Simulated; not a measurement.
# Sr4As8Cu16, PBEsol: a self-consistent calculation at fixed positions

Program: an electronic-structure code (development build), plane waves with its own PAW datasets. The cell is a crystal's, with a point defect. It was generated, and needn't be a real material.

## Input

Lengths are in Å, energies in eV and positions fractional. Keys for the starting density, mixing and convergence are left out.

```yaml
crystal:
  lattice:
    - [4.228209, 7.309032, -0.07565]
    - [-4.151619, 7.264813, 0.01315]
    - [-0.095346, -2.462532, 7.882765]
  atoms:
    - { symbol: Sr, position: [0.001064, 0.995371, 0.001744] }
    - { symbol: Sr, position: [0.003563, 0.501474, 0.014388] }
    - { symbol: Sr, position: [0.508546, 0.004999, 0.999798] }
    - { symbol: Sr, position: [0.506403, 0.492853, 0.010091] }
    - { symbol: As, position: [0.114028, 0.148454, 0.757219] }
    - { symbol: As, position: [0.100369, 0.642407, 0.731526] }
    - { symbol: As, position: [0.623188, 0.119787, 0.736081] }
    - { symbol: As, position: [0.609508, 0.617477, 0.740835] }
    - { symbol: Cu, position: [0.359574, 0.400203, 0.259318] }
    - { symbol: As, position: [0.387812, 0.877183, 0.256979] }
    - { symbol: As, position: [0.886476, 0.345265, 0.247286] }
    - { symbol: As, position: [0.888635, 0.87487, 0.270162] }
    - { symbol: Cu, position: [0.075796, 0.074101, 0.422013] }
    - { symbol: Cu, position: [0.067715, 0.584709, 0.42882] }
    - { symbol: Cu, position: [0.578831, 0.05748, 0.428525] }
    - { symbol: Cu, position: [0.55494, 0.578712, 0.428458] }
    - { symbol: As, position: [0.412605, 0.43628, 0.558639] }
    - { symbol: Cu, position: [0.43439, 0.922106, 0.581111] }
    - { symbol: Cu, position: [0.922996, 0.425724, 0.558282] }
    - { symbol: Cu, position: [0.940141, 0.93028, 0.575628] }
    - { symbol: Cu, position: [0.21711, 0.223065, 0.314535] }
    - { symbol: Cu, position: [0.226509, 0.730714, 0.325727] }
    - { symbol: Cu, position: [0.73399, 0.228128, 0.311266] }
    - { symbol: Cu, position: [0.728398, 0.721541, 0.325676] }
    - { symbol: Cu, position: [0.270197, 0.300073, 0.681558] }
    - { symbol: Cu, position: [0.287213, 0.769536, 0.681257] }
    - { symbol: Cu, position: [0.755447, 0.287273, 0.668169] }
    - { symbol: Cu, position: [0.782941, 0.793868, 0.6965] }
kpoints:
  mp_grid: { grid: [3, 3, 3], shift: [0.0, 0.0, 0.0] }
magnetization:
  spin_polarized: false
scf:
  occupations: { method: fermi_dirac, width: 0.0412 }
  lower_state_search: "off"
hamiltonian:
  pseudopotentials: { kind: paw }
  xc: pbesol
basis:
  ecutwfc: 420
```

## Result

- Free energy: -157899.6402 eV per cell, -5639.2729 eV per atom (its zero depends on the PAW datasets)
- Energy extrapolated to zero smearing: -157899.6172 eV per cell
- Valence electrons: 464
- k-points at the start of the run: 14
- Spin: not polarised

Electrons near each atom are the smooth valence density's integral over a sphere (radii in Å: Sr 1.40, As 1.40, Cu 1.40). The spheres may overlap, only waves up to 11 Å⁻¹ are summed, and the values aren't ionic charges.

| Atom | Electrons |
|---|---|
| Sr 1 | 8.09 |
| Sr 2 | 8.07 |
| Sr 3 | 8.05 |
| Sr 4 | 8.08 |
| As 5 | 14.12 |
| As 6 | 14.35 |
| As 7 | 14.30 |
| As 8 | 14.28 |
| Cu 9 | 18.71 |
| As 10 | 14.25 |
| As 11 | 14.38 |
| As 12 | 14.29 |
| Cu 13 | 18.70 |
| Cu 14 | 18.77 |
| Cu 15 | 18.60 |
| Cu 16 | 18.70 |
| As 17 | 14.26 |
| Cu 18 | 18.61 |
| Cu 19 | 18.56 |
| Cu 20 | 18.73 |
| Cu 21 | 18.65 |
| Cu 22 | 18.78 |
| Cu 23 | 18.74 |
| Cu 24 | 18.67 |
| Cu 25 | 18.65 |
| Cu 26 | 18.77 |
| Cu 27 | 18.73 |
| Cu 28 | 18.77 |

Long-wave Fourier components of the smooth valence density, as its integral over the cell times exp(-iG·r), in electrons:

| h k l | d, Å | Re | Im |
|---|---|---|---|
| 0 0 1 | 7.871 | -160 | -9.03 |
| 1 0 0 | 7.186 | 4.10 | -3.08 |
| 0 1 0 | 7.163 | -0.81 | 3.04 |
| 1 1 0 | 6.946 | 4.41 | 3.40 |
| 1 1 -1 | 6.224 | -0.97 | 4.37 |
| 1 0 -1 | 5.838 | 3.66 | 1.36 |
| 0 1 -1 | 5.703 | 6.38 | -12.4 |
| 0 1 1 | 4.968 | -7.35 | -2.53 |
| 1 0 1 | 4.899 | -9.55 | -0.70 |
| 1 1 1 | 4.568 | -3.69 | -4.02 |
| 1 -1 0 | 4.189 | 0.01 | 14.1 |
| 2 1 -1 | 4.096 | 6.60 | 5.23 |
| 2 1 0 | 4.059 | 0.74 | 7.59 |
| 1 2 0 | 4.046 | -11.3 | -0.72 |

This state isn't known to be the ground state.
